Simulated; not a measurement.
# Y2F4Cu2, r2SCAN: a self-consistent calculation at fixed positions

Program: an electronic-structure code (development build), plane waves with its own PAW datasets. The cell is a known structure type with other elements put in, at an estimated volume. It was generated, and needn't be a real material.

## Input

Lengths are in Å, energies in eV and positions fractional. Keys for the starting density, mixing and convergence are left out.

```yaml
crystal:
  lattice:
    - [1.84778, 3.200445, 0.0]
    - [-1.84778, 3.200445, 0.0]
    - [0.0, 0.0, 11.908461]
  atoms:
    - { symbol: "Y", position: [0.0, 0.0, 0.0] }
    - { symbol: "Y", position: [0.0, 0.0, 0.5] }
    - { symbol: F, position: [0.3333, 0.3334, 0.0905] }
    - { symbol: F, position: [0.6666, 0.6667, 0.5905] }
    - { symbol: F, position: [0.3333, 0.3334, 0.4095] }
    - { symbol: F, position: [0.6667, 0.6667, 0.9095] }
    - { symbol: Cu, position: [0.3333, 0.3334, 0.25] }
    - { symbol: Cu, position: [0.6666, 0.6667, 0.75] }
kpoints:
  mp_grid: { grid: [6, 6, 2], shift: [0.0, 0.0, 0.0] }
magnetization:
  spin_polarized: false
scf:
  occupations: { method: gaussian, width: 0.0113 }
  lower_state_search: "off"
hamiltonian:
  pseudopotentials: { kind: paw }
  xc: r2scan
basis:
  ecutwfc: 500
```

## Result

- Free energy: -24223.3754 eV per cell, -3027.9219 eV per atom (its zero depends on the PAW datasets)
- Energy extrapolated to zero smearing: -24223.3747 eV per cell
- Valence electrons: 88
- k-points at the start of the run: 40
- Spin: not polarised

Electrons near each atom are the smooth valence density's integral over a sphere (radii in Å: Y 1.40, F 0.96, Cu 1.40). The spheres may overlap, only waves up to 11 Å⁻¹ are summed, and the values aren't ionic charges.

| Atom | Electrons |
|---|---|
| Y 1 | 8.79 |
| Y 2 | 8.79 |
| F 3 | 6.78 |
| F 4 | 6.78 |
| F 5 | 6.78 |
| F 6 | 6.78 |
| Cu 7 | 18.57 |
| Cu 8 | 18.57 |

Long-wave Fourier components of the smooth valence density, as its integral over the cell times exp(-iG·r), in electrons:

| h k l | d, Å | Re | Im |
|---|---|---|---|
| 0 0 2 | 5.954 | -7.33 | 0.00 |
| 0 1 0 | 3.200 | -14.9 | 0.01 |
| 1 0 0 | 3.200 | -14.9 | -0.01 |
| 1 1 0 | 3.200 | -14.9 | 0.00 |
| 0 1 1 | 3.091 | -35.7 | 0.01 |
| 0 1 -1 | 3.091 | 35.7 | -0.01 |
| 1 0 1 | 3.091 | -35.7 | -0.01 |
| 1 0 -1 | 3.091 | 35.7 | 0.01 |
| 1 1 1 | 3.091 | 35.7 | 0.00 |
| 1 1 -1 | 3.091 | -35.8 | 0.00 |
| 0 0 4 | 2.977 | 25.9 | 0.00 |
| 0 1 2 | 2.819 | 19.4 | 0.00 |
| 0 1 -2 | 2.819 | 19.4 | 0.00 |
| 1 0 2 | 2.819 | 19.4 | 0.01 |

This state isn't known to be the ground state.
